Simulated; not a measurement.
# Ga4Ba, r2SCAN: a self-consistent calculation at fixed positions

Program: an electronic-structure code (development build), plane waves with its own PAW datasets. The cell is strained, with displaced atoms. It was generated, and needn't be a real material.

## Input

Lengths are in Å, energies in eV and positions fractional. Keys for the starting density, mixing and convergence are left out.

```yaml
crystal:
  lattice:
    - [-0.00407, 4.61984, -0.000386]
    - [4.611902, -0.00407, -0.015996]
    - [2.322876, 2.308342, -5.506034]
  atoms:
    - { symbol: Ga, position: [0.712034, 0.221135, 0.496954] }
    - { symbol: Ga, position: [0.279765, 0.786161, 0.485565] }
    - { symbol: Ga, position: [0.329067, 0.369504, 0.282511] }
    - { symbol: Ga, position: [0.551034, 0.656742, 0.784249] }
    - { symbol: Ba, position: [0.970172, 0.964468, 0.962523] }
kpoints:
  mp_grid: { grid: [4, 4, 4], shift: [0.0, 0.0, 0.5] }
magnetization:
  spin_polarized: false
scf:
  occupations: { method: gaussian, width: 0.0891 }
  lower_state_search: "off"
hamiltonian:
  pseudopotentials: { kind: paw }
  xc: r2scan
basis:
  ecutwfc: 500
```

## Result

- Free energy: -21127.3312 eV per cell, -4225.4662 eV per atom (its zero depends on the PAW datasets)
- Energy extrapolated to zero smearing: -21127.3276 eV per cell
- Valence electrons: 62
- k-points at the start of the run: 32
- Spin: not polarised

Electrons near each atom are the smooth valence density's integral over a sphere (radii in Å: Ga 1.40, Ba 1.40). The spheres may overlap, only waves up to 11 Å⁻¹ are summed, and the values aren't ionic charges.

| Atom | Electrons |
|---|---|
| Ga 1 | 12.04 |
| Ga 2 | 12.05 |
| Ga 3 | 12.14 |
| Ga 4 | 12.08 |
| Ba 5 | 7.42 |

Long-wave Fourier components of the smooth valence density, as the integral over the cell of the density times exp(-iG·r), in electrons:

| h k l | d, Å | Re | Im |
|---|---|---|---|
| 0 0 1 | 5.498 | -16.0 | 0.36 |
| 0 1 1 | 4.263 | -14.7 | 7.21 |
| 1 0 1 | 4.259 | -4.83 | 0.31 |
| 1 0 0 | 4.259 | -14.3 | -5.10 |
| 0 1 0 | 4.242 | -3.48 | 2.24 |
| 1 -1 0 | 3.267 | 1.53 | 7.20 |
| 1 1 1 | 3.261 | 4.34 | 2.91 |
| 0 1 2 | 2.879 | 14.3 | -3.05 |
| 1 0 2 | 2.872 | 13.5 | 1.01 |
| 1 0 -1 | 2.871 | 16.9 | 5.98 |
| 0 1 -1 | 2.860 | 12.7 | 2.02 |
| 1 -1 -1 | 2.814 | 23.3 | 1.42 |
| 1 1 2 | 2.811 | 19.0 | 4.01 |
| 1 -1 1 | 2.803 | 16.9 | 1.55 |

This state isn't known to be the ground state.
